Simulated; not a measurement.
# BaTiF3, a composed functional: a self-consistent calculation at fixed positions

Program: an electronic-structure code (development build), plane waves with its own PAW datasets. The cell is a known structure type with other elements put in, at an estimated volume. It was generated, and needn't be a real material.

## Input

Lengths are in Å, energies in eV and positions fractional. Keys for the starting density, mixing and convergence are left out.

```yaml
crystal:
  lattice:
    - [4.2109948, 0.0, 0.0]
    - [0.0119784, 4.21097348, 0.0]
    - [0.0119784, 0.01194693, 4.21096333]
  atoms:
    - { symbol: Ba, position: [0.0, 0.0, 0.0] }
    - { symbol: Ti, position: [0.4845, 0.4845, 0.4845], spin: 0.7 }
    - { symbol: F, position: [0.5086, 0.5086, 0.0175] }
    - { symbol: F, position: [0.0175, 0.5086, 0.5086] }
    - { symbol: F, position: [0.5086, 0.0175, 0.5086] }
  symmetry: { detect: false, time_reversal: true }
kpoints:
  mp_grid: { grid: [3, 3, 3], shift: [0, 0, 0] }
magnetization:
  spin_polarized: true
scf:
  occupations: { method: fermi_dirac }
hamiltonian:
  pseudopotentials: { kind: paw }
  xc: { preset: r2scan0, exx: 0.337 }
basis:
  ecutwfc: 500
```

## Result

- Free energy: -10900.9460 eV per cell, -2180.1892 eV per atom (its zero depends on the PAW datasets)
- Energy extrapolated to zero smearing: -10900.9452 eV per cell
- Valence electrons: 43
- k-points at the start of the run: 14
- Spin: collinear
- Total spin moment of the cell: about 2.8 μB

Electrons near each atom are the smooth valence density's integral over a sphere (radii in Å: Ba 1.40, Ti 1.40, F 0.96). The spheres may overlap, only waves up to 11 Å⁻¹ are summed, and the values aren't ionic charges. The spin moments are the program's own, from other spheres that don't overlap.

| Atom | Electrons | Spin moment, μB |
|---|---|---|
| Ba 1 | 7.37 | 0.13 |
| Ti 2 | 11.42 | 1.43 |
| F 3 | 6.81 | 0.05 |
| F 4 | 6.81 | 0.03 |
| F 5 | 6.81 | 0.05 |

Long-wave Fourier components of the smooth valence density, as its integral over the cell times exp(-iG·r), in electrons:

| h k l | d, Å | Re | Im |
|---|---|---|---|
| 0 0 1 | 4.211 | -9.80 | -0.90 |
| 1 0 0 | 4.211 | -9.85 | -0.90 |
| 0 1 0 | 4.211 | -9.80 | -0.90 |
| 1 0 1 | 2.982 | 5.23 | 2.66 |
| 0 1 1 | 2.982 | 5.15 | 2.65 |
| 1 1 0 | 2.982 | 5.23 | 2.66 |
| 1 0 -1 | 2.973 | 5.26 | 0.00 |
| 1 -1 0 | 2.973 | 5.26 | 0.00 |
| 0 1 -1 | 2.973 | 5.29 | 0.00 |
| 1 1 1 | 2.438 | 10.3 | -4.97 |
| 1 -1 -1 | 2.429 | 10.3 | 1.66 |
| 1 1 -1 | 2.429 | 10.2 | -1.67 |
| 1 -1 1 | 2.429 | 10.2 | -1.67 |
| 0 0 2 | 2.106 | 19.1 | -0.84 |

This state isn't known to be the ground state. A hybrid can settle in a wrong state on a partly filled d or f shell, so these values are doubtful.
